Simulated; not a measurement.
# NaOCN, a composed functional: a self-consistent calculation at fixed positions

Program: an electronic-structure code (development build), plane waves with its own PAW datasets. The cell is a known structure type with other elements put in, at an estimated volume, with no exact symmetry. It was generated, and needn't be a real material.

## Input

Lengths are in Å, energies in eV and positions fractional. Keys for the starting density, mixing and convergence are left out.

```yaml
crystal:
  lattice:
    - [1.11090312, -3.39225683, -0.0414103]
    - [-0.06787728, 1.84065398, -2.9095407]
    - [4.35205305, 3.50340726, 0.23250636]
  atoms:
    - { symbol: Na, position: [0.44923, 0.463637, 0.502525] }
    - { symbol: O, position: [0.895292, 0.063333, 0.741816] }
    - { symbol: C, position: [0.022609, 0.991876, 0.99017] }
    - { symbol: "N", position: [0.111658, 0.920544, 0.226572] }
kpoints:
  mp_grid: { grid: [6, 6, 4], shift: [0.5, 0.5, 0.5] }
magnetization:
  spin_polarized: false
scf:
  occupations: { method: fermi_dirac }
  lower_state_search: "off"
hamiltonian:
  pseudopotentials: { kind: paw }
  xc: { exchange: { slater: 0.68, rpw86: 0.32 }, correlation: pbe }
basis:
  ecutwfc: 420
```

## Result

- Free energy: -2641.4518 eV per cell, -660.3630 eV per atom (its zero depends on the PAW datasets)
- Energy extrapolated to zero smearing: -2641.4518 eV per cell
- Valence electrons: 24
- k-points at the start of the run: 72
- Spin: not polarised

Electrons near each atom are the smooth valence density's integral over a sphere (radii in Å: Na 1.40, O 0.95, C 1.06, N 1.02). The spheres may overlap, only waves up to 11 Å⁻¹ are summed, and the values aren't ionic charges.

| Atom | Electrons |
|---|---|
| Na 1 | 8.43 |
| O 2 | 5.84 |
| C 3 | 5.05 |
| N 4 | 5.19 |

Long-wave Fourier components of the smooth valence density, as its integral over the cell times exp(-iG·r), in electrons:

| h k l | d, Å | Re | Im |
|---|---|---|---|
| 0 0 1 | 5.185 | -4.40 | 1.28 |
| 1 -1 -1 | 2.984 | 2.43 | -2.84 |
| 1 0 0 | 2.982 | 1.80 | -1.90 |
| 0 1 0 | 2.948 | 2.58 | -1.47 |
| 1 0 -1 | 2.926 | 13.2 | 0.42 |
| 1 -1 0 | 2.827 | 11.6 | 0.88 |
| 0 1 1 | 2.721 | 11.3 | 2.92 |
| 0 0 2 | 2.593 | 1.11 | -1.44 |
| 0 1 -1 | 2.429 | 4.87 | 0.69 |
| 1 -1 -2 | 2.398 | 5.09 | -0.03 |
| 1 0 1 | 2.341 | 3.39 | 2.15 |
| 1 0 -2 | 2.261 | -8.39 | -2.05 |
| 1 -1 1 | 2.170 | -9.34 | -0.31 |
| 0 1 2 | 2.087 | -8.74 | -1.55 |

This state isn't known to be the ground state.
